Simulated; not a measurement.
# K5Y2Sb4O2, PBE: a self-consistent calculation at fixed positions

Program: an electronic-structure code (development build), plane waves with its own PAW datasets. The cell is a known structure type with other elements put in, then strained and with its atoms displaced. It was generated, and needn't be a real material.

## Input

Lengths are in Å, energies in eV and positions fractional. Keys for the starting density, mixing and convergence are left out.

```yaml
crystal:
  lattice:
    - [0.089475, 4.964326, -0.033576]
    - [8.802327, -2.325587, -0.131827]
    - [-0.153973, 2.537325, -9.422289]
  atoms:
    - { symbol: K, position: [0.032313, 0.350996, 0.291616] }
    - { symbol: K, position: [0.980531, 0.654098, 0.712875] }
    - { symbol: K, position: [0.293138, 0.96178, 0.353061] }
    - { symbol: K, position: [0.694318, 0.049323, 0.650092] }
    - { symbol: K, position: [0.987055, 0.002642, 0.997996] }
    - { symbol: "Y", position: [0.260565, 0.419509, 0.879621] }
    - { symbol: "Y", position: [0.741215, 0.601147, 0.126912] }
    - { symbol: Sb, position: [0.366563, 0.730903, 0.998795] }
    - { symbol: Sb, position: [0.643589, 0.288278, 0.005661] }
    - { symbol: Sb, position: [0.365524, 0.342535, 0.567668] }
    - { symbol: Sb, position: [0.594414, 0.650464, 0.432351] }
    - { symbol: O, position: [0.11081, 0.936775, 0.684043] }
    - { symbol: O, position: [0.872209, 0.05905, 0.315694] }
kpoints:
  mp_grid: { grid: [4, 2, 2], shift: [0.0, 0.0, 0.5] }
magnetization:
  spin_polarized: false
scf:
  occupations: { method: fermi_dirac }
  lower_state_search: "off"
hamiltonian:
  pseudopotentials: { kind: paw }
  xc: pbe
basis:
  ecutwfc: 420
```

## Result

- Free energy: -42461.1471 eV per cell, -3266.2421 eV per atom (its zero depends on the PAW datasets)
- Energy extrapolated to zero smearing: -42460.9292 eV per cell
- Valence electrons: 139
- k-points at the start of the run: 8
- Spin: not polarised

Electrons near each atom are the smooth valence density's integral over a sphere (radii in Å: K 1.40, Y 1.40, Sb 1.40, O 0.95). The spheres may overlap, only waves up to 11 Å⁻¹ are summed, and the values aren't ionic charges.

| Atom | Electrons |
|---|---|
| K 1 | 7.87 |
| K 2 | 7.88 |
| K 3 | 7.85 |
| K 4 | 7.85 |
| K 5 | 7.85 |
| Y 6 | 8.88 |
| Y 7 | 8.90 |
| Sb 8 | 13.27 |
| Sb 9 | 13.26 |
| Sb 10 | 13.03 |
| Sb 11 | 13.06 |
| O 12 | 5.40 |
| O 13 | 5.39 |

Long-wave Fourier components of the smooth valence density, as its integral over the cell times exp(-iG·r), in electrons:

| h k l | d, Å | Re | Im |
|---|---|---|---|
| 0 0 1 | 9.407 | 6.28 | -0.44 |
| 0 1 0 | 8.844 | -11.8 | 0.64 |
| 0 1 -1 | 6.458 | -7.66 | 1.12 |
| 0 1 1 | 6.428 | -2.94 | 1.63 |
| 0 0 2 | 4.704 | 23.0 | -0.10 |
| 1 0 1 | 4.684 | 14.5 | 4.18 |
| 1 0 0 | 4.659 | -9.65 | -1.44 |
| 1 -1 1 | 4.605 | -13.2 | -1.97 |
| 1 -1 0 | 4.576 | 14.3 | 2.88 |
| 0 2 0 | 4.422 | -2.01 | 0.80 |
| 0 1 -2 | 4.161 | -7.65 | 0.07 |
| 0 1 2 | 4.145 | -12.7 | -0.93 |
| 0 2 -1 | 4.009 | -4.31 | 2.17 |
| 0 2 1 | 3.995 | -18.5 | 2.45 |

This state isn't known to be the ground state.
